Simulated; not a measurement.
# Co3B2Ce, PBE: a self-consistent calculation at fixed positions

Program: an electronic-structure code (development build), plane waves with its own PAW datasets. The cell is disordered. It was generated, and needn't be a real material.

## Input

Lengths are in Å, energies in eV and positions fractional. Keys for the starting density, mixing and convergence are left out.

```yaml
crystal:
  lattice:
    - [4.905693, 0.547089, 0.923753]
    - [-0.238871, 3.588539, 1.405657]
    - [0.364158, 0.298648, 4.425037]
  atoms:
    - { symbol: Co, position: [0.231838, 0.561484, 0.689981] }
    - { symbol: Co, position: [0.629698, 0.556362, 0.838203] }
    - { symbol: Co, position: [0.514011, 0.936711, 0.12931] }
    - { symbol: B, position: [0.342922, 0.429502, 0.281943] }
    - { symbol: B, position: [0.145061, 0.003778, 0.830645] }
    - { symbol: Ce, position: [0.908763, 0.163807, 0.324122] }
kpoints:
  mp_grid: { grid: [4, 5, 5], shift: [0.5, 0.0, 0.0] }
magnetization:
  spin_polarized: false
scf:
  occupations: { method: fermi_dirac }
  lower_state_search: "off"
hamiltonian:
  pseudopotentials: { kind: paw }
  xc: pbe
basis:
  ecutwfc: 420
```

## Result

- Free energy: -22263.9041 eV per cell, -3710.6507 eV per atom (its zero depends on the PAW datasets)
- Energy extrapolated to zero smearing: -22263.7703 eV per cell
- Valence electrons: 69
- k-points at the start of the run: 50
- Spin: not polarised

Electrons near each atom are the smooth valence density's integral over a sphere (radii in Å: Co 1.39, B 1.15, Ce 1.40). The spheres may overlap, only waves up to 11 Å⁻¹ are summed, and the values aren't ionic charges.

| Atom | Electrons |
|---|---|
| Co 1 | 17.32 |
| Co 2 | 17.13 |
| Co 3 | 17.10 |
| B 4 | 2.95 |
| B 5 | 2.70 |
| Ce 6 | 9.66 |

Long-wave Fourier components of the smooth valence density, as its integral over the cell times exp(-iG·r), in electrons:

| h k l | d, Å | Re | Im |
|---|---|---|---|
| 1 0 0 | 4.835 | -16.6 | -1.91 |
| 0 0 1 | 3.913 | 9.52 | 8.72 |
| 0 1 0 | 3.506 | -9.60 | 9.30 |
| 1 0 1 | 3.498 | -8.64 | 10.1 |
| 0 1 1 | 3.385 | -3.55 | -24.5 |
| 1 1 1 | 3.095 | -12.4 | -0.37 |
| 1 -1 0 | 2.847 | -3.97 | 14.9 |
| 1 1 0 | 2.830 | 1.02 | -4.79 |
| 1 0 -1 | 2.727 | -20.1 | 7.19 |
| 1 -1 -1 | 2.535 | -2.26 | -15.4 |
| 2 0 0 | 2.417 | 0.14 | -13.0 |
| 2 0 1 | 2.333 | 23.9 | -26.4 |
| 0 1 -1 | 2.203 | 10.5 | 27.9 |
| 2 1 1 | 2.197 | -0.36 | 10.1 |

This state isn't known to be the ground state.
